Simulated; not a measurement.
# C16H16, a composed functional: a self-consistent calculation at fixed positions

Program: an electronic-structure code (development build), plane waves with its own PAW datasets. The cell is disordered. It was generated, and needn't be a real material.

## Input

Lengths are in Å, energies in eV and positions fractional. Keys for the starting density, mixing and convergence are left out.

```yaml
crystal:
  lattice:
    - [6.356701, -0.11112, 0.490319]
    - [-0.209736, 7.485617, 0.778296]
    - [-0.181878, 0.075734, 6.690734]
  atoms:
    - { symbol: C, position: [0.802703, 0.456414, 0.098613] }
    - { symbol: C, position: [0.298291, 0.350926, 0.268501] }
    - { symbol: C, position: [0.353518, 0.56734, 0.740301] }
    - { symbol: C, position: [0.752722, 0.065219, 0.014871] }
    - { symbol: C, position: [0.556368, 0.708795, 0.992977] }
    - { symbol: C, position: [0.146167, 0.63244, 0.110828] }
    - { symbol: C, position: [0.935742, 0.909495, 0.592292] }
    - { symbol: C, position: [0.974621, 0.614569, 0.784114] }
    - { symbol: C, position: [0.375354, 0.991658, 0.037864] }
    - { symbol: C, position: [0.583019, 0.322844, 0.603303] }
    - { symbol: C, position: [0.039364, 0.964756, 0.231556] }
    - { symbol: C, position: [0.128723, 0.342035, 0.604765] }
    - { symbol: C, position: [0.567785, 0.584132, 0.350937] }
    - { symbol: C, position: [0.370163, 0.035376, 0.403532] }
    - { symbol: C, position: [0.497802, 0.309535, 0.961384] }
    - { symbol: C, position: [0.751104, 0.13901, 0.366102] }
    - { symbol: H, position: [0.768878, 0.111553, 0.700717] }
    - { symbol: H, position: [0.252394, 0.816766, 0.608663] }
    - { symbol: H, position: [0.027744, 0.644301, 0.408788] }
    - { symbol: H, position: [0.85757, 0.347441, 0.793924] }
    - { symbol: H, position: [0.001489, 0.14352, 0.815786] }
    - { symbol: H, position: [0.608756, 0.901879, 0.558481] }
    - { symbol: H, position: [0.175412, 0.283556, 0.913188] }
    - { symbol: H, position: [0.859386, 0.488078, 0.543955] }
    - { symbol: H, position: [0.997522, 0.43623, 0.336491] }
    - { symbol: H, position: [0.663638, 0.527206, 0.793735] }
    - { symbol: H, position: [0.191541, 0.068534, 0.666971] }
    - { symbol: H, position: [0.738757, 0.680855, 0.578914] }
    - { symbol: H, position: [0.276242, 0.801902, 0.859754] }
    - { symbol: H, position: [0.040888, 0.86765, 0.949298] }
    - { symbol: H, position: [0.007999, 0.248054, 0.172951] }
    - { symbol: H, position: [0.286225, 0.707803, 0.402768] }
kpoints:
  mp_grid: { grid: [3, 3, 3], shift: [0.0, 0.5, 0.0] }
magnetization:
  spin_polarized: false
scf:
  occupations: { method: fermi_dirac, width: 0.0333 }
  lower_state_search: "off"
hamiltonian:
  pseudopotentials: { kind: paw }
  xc: { exchange: pbe, correlation: pbe }
basis:
  ecutwfc: 420
```

## Result

- Free energy: -4163.0000 eV per cell, -130.0937 eV per atom (its zero depends on the PAW datasets)
- Energy extrapolated to zero smearing: -4162.9742 eV per cell
- Valence electrons: 80
- k-points at the start of the run: 14
- Spin: not polarised

Electrons near each atom are the smooth valence density's integral over a sphere (radii in Å: C 1.06, H 0.66). The spheres may overlap, only waves up to 11 Å⁻¹ are summed, and the values aren't ionic charges.

| Atom | Electrons |
|---|---|
| C 1 | 2.94 |
| C 2 | 2.92 |
| C 3 | 2.94 |
| C 4 | 2.93 |
| C 5 | 2.90 |
| C 6 | 2.92 |
| C 7 | 2.95 |
| C 8 | 2.96 |
| C 9 | 2.91 |
| C 10 | 2.93 |
| C 11 | 2.92 |
| C 12 | 2.95 |
| C 13 | 2.92 |
| C 14 | 2.92 |
| C 15 | 2.94 |
| C 16 | 2.91 |
| H 17 | 0.43 |
| H 18 | 0.44 |
| H 19 | 0.44 |
| H 20 | 0.42 |
| H 21 | 0.44 |
| H 22 | 0.43 |
| H 23 | 0.43 |
| H 24 | 0.44 |
| H 25 | 0.43 |
| H 26 | 0.43 |
| H 27 | 0.44 |
| H 28 | 0.44 |
| H 29 | 0.44 |
| H 30 | 0.43 |
| H 31 | 0.43 |
| H 32 | 0.43 |

Long-wave Fourier components of the smooth valence density, as the integral over the cell of the density times exp(-iG·r), in electrons:

| h k l | d, Å | Re | Im |
|---|---|---|---|
| 0 1 0 | 7.472 | -4.03 | -2.90 |
| 0 0 1 | 6.639 | 1.70 | -1.26 |
| 1 0 0 | 6.363 | -0.55 | -0.93 |
| 0 1 1 | 5.280 | -2.75 | -1.86 |
| 1 -1 0 | 4.951 | -0.35 | -2.18 |
| 1 1 0 | 4.744 | 5.11 | 3.13 |
| 1 0 1 | 4.724 | -3.36 | 1.65 |
| 0 1 -1 | 4.697 | 0.95 | 6.49 |
| 1 0 -1 | 4.474 | -1.20 | -0.90 |
| 1 1 1 | 4.089 | -2.11 | -1.26 |
| 1 -1 -1 | 4.038 | -3.36 | -0.83 |
| 1 -1 1 | 3.903 | -4.21 | -0.21 |
| 0 2 0 | 3.736 | 6.12 | -2.37 |
| 1 1 -1 | 3.666 | 2.47 | -1.23 |

This state isn't known to be the ground state.
